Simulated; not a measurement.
# ZrAs2, PBE: a self-consistent calculation at fixed positions

Program: an electronic-structure code (development build), plane waves with its own PAW datasets. The cell is a crystal's, with a point defect. It was generated, and needn't be a real material.

## Input

Lengths are in Å, energies in eV and positions fractional. Keys for the starting density, mixing and convergence are left out.

```yaml
crystal:
  lattice:
    - [-2.830941, -0.097649, 2.908412]
    - [2.6594, -0.042242, 2.736871]
    - [0.055407, 5.258897, -0.139891]
  atoms:
    - { symbol: Zr, position: [0.959884, 0.969949, 0.977356] }
    - { symbol: As, position: [0.953676, 0.005307, 0.464381] }
    - { symbol: As, position: [0.517682, 0.425496, 0.971556] }
kpoints:
  mp_grid: { grid: [5, 5, 4], shift: [0.0, 0.0, 0.0] }
magnetization:
  spin_polarized: false
scf:
  occupations: { method: fermi_dirac }
  lower_state_search: "off"
hamiltonian:
  pseudopotentials: { kind: paw }
  xc: pbe
basis:
  ecutwfc: 420
```

## Result

- Free energy: -13896.5251 eV per cell, -4632.1750 eV per atom (its zero depends on the PAW datasets)
- Energy extrapolated to zero smearing: -13896.4846 eV per cell
- Valence electrons: 42
- k-points at the start of the run: 51
- Spin: not polarised

Electrons near each atom are the smooth valence density's integral over a sphere (radii in Å: Zr 1.40, As 1.40). The spheres may overlap, only waves up to 11 Å⁻¹ are summed, and the values aren't ionic charges.

| Atom | Electrons |
|---|---|
| Zr 1 | 10.08 |
| As 2 | 13.87 |
| As 3 | 14.08 |

Long-wave Fourier components of the smooth valence density, as its integral over the cell times exp(-iG·r), in electrons:

| h k l | d, Å | Re | Im |
|---|---|---|---|
| 0 0 1 | 5.253 | 9.15 | 0.70 |
| 1 0 0 | 4.053 | 7.12 | 6.70 |
| 0 1 0 | 3.814 | 8.58 | -4.21 |
| 1 0 -1 | 3.289 | -14.3 | 3.13 |
| 1 0 1 | 3.134 | -13.6 | -3.34 |
| 0 1 -1 | 3.118 | -13.7 | -0.09 |
| 0 1 1 | 3.055 | -12.3 | -6.16 |
| 1 1 0 | 2.816 | 23.2 | 8.14 |
| 1 -1 0 | 2.741 | 22.0 | -1.75 |
| 0 0 2 | 2.627 | 21.4 | 8.49 |
| 1 1 -1 | 2.536 | 4.43 | 2.67 |
| 1 -1 -1 | 2.449 | 2.06 | -7.09 |
| 1 1 1 | 2.431 | 3.55 | 2.88 |
| 1 -1 1 | 2.412 | 4.77 | -6.88 |

This state isn't known to be the ground state.
